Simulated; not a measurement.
# Ba2Cu3O4Br2, r2SCAN: a self-consistent calculation at fixed positions

Program: an electronic-structure code (development build), plane waves with its own PAW datasets. The cell is a known structure type with other elements put in, then strained and with its atoms displaced. It was generated, and needn't be a real material.

## Input

Lengths are in Å, energies in eV and positions fractional. Keys for the starting density, mixing and convergence are left out.

```yaml
crystal:
  lattice:
    - [-0.043122, 5.753266, 0.146595]
    - [5.636014, -0.043122, 0.048239]
    - [2.73608, 2.671622, -7.002106]
  atoms:
    - { symbol: Ba, position: [0.359773, 0.358036, 0.274395] }
    - { symbol: Ba, position: [0.645967, 0.63575, 0.717161] }
    - { symbol: Cu, position: [0.498609, 0.002863, 0.001906] }
    - { symbol: Cu, position: [0.003837, 0.497728, 0.996015] }
    - { symbol: Cu, position: [0.996128, 0.0049, 0.997402] }
    - { symbol: O, position: [0.256112, 0.254068, 0.998782] }
    - { symbol: O, position: [0.253293, 0.75078, 0.002339] }
    - { symbol: O, position: [0.743811, 0.746043, 0.005947] }
    - { symbol: O, position: [0.75047, 0.255753, 0.999711] }
    - { symbol: Br, position: [0.752887, 0.241328, 0.502403] }
    - { symbol: Br, position: [0.243302, 0.743782, 0.505681] }
kpoints:
  mp_grid: { grid: [4, 4, 3], shift: [0.5, 0.0, 0.5] }
magnetization:
  spin_polarized: false
scf:
  occupations: { method: fermi_dirac }
  lower_state_search: "off"
hamiltonian:
  pseudopotentials: { kind: paw }
  xc: r2scan
basis:
  ecutwfc: 500
```

## Result

- Free energy: -39689.6857 eV per cell, -3608.1532 eV per atom (its zero depends on the PAW datasets)
- Energy extrapolated to zero smearing: -39689.6234 eV per cell
- Valence electrons: 115
- k-points at the start of the run: 24
- Spin: not polarised

Electrons near each atom are the smooth valence density's integral over a sphere (radii in Å: Ba 1.40, Cu 1.40, O 0.95, Br 1.40). The spheres may overlap, only waves up to 11 Å⁻¹ are summed, and the values aren't ionic charges.

| Atom | Electrons |
|---|---|
| Ba 1 | 7.35 |
| Ba 2 | 7.34 |
| Cu 3 | 18.72 |
| Cu 4 | 18.68 |
| Cu 5 | 18.58 |
| O 6 | 5.64 |
| O 7 | 5.62 |
| O 8 | 5.62 |
| O 9 | 5.65 |
| Br 10 | 6.17 |
| Br 11 | 6.16 |

Long-wave Fourier components of the smooth valence density, as its integral over the cell times exp(-iG·r), in electrons:

| h k l | d, Å | Re | Im |
|---|---|---|---|
| 0 0 1 | 7.092 | 61.9 | 0.51 |
| 1 0 0 | 5.425 | 8.50 | 0.00 |
| 0 1 0 | 5.269 | 8.13 | -1.23 |
| 1 0 1 | 5.233 | 7.73 | 0.69 |
| 0 1 1 | 5.205 | 8.32 | -1.80 |
| 1 -1 0 | 4.056 | -14.4 | 0.90 |
| 1 1 1 | 3.992 | -14.4 | 0.01 |
| 1 0 -1 | 3.747 | 23.2 | -1.37 |
| 0 1 -1 | 3.654 | 22.9 | -0.72 |
| 0 1 2 | 3.591 | 23.8 | -1.06 |
| 1 0 2 | 3.562 | 23.0 | 1.78 |
| 1 -1 -1 | 3.557 | -9.63 | 1.03 |
| 1 1 0 | 3.553 | -9.61 | 0.33 |
| 0 0 2 | 3.546 | 65.1 | -0.35 |

This state isn't known to be the ground state.
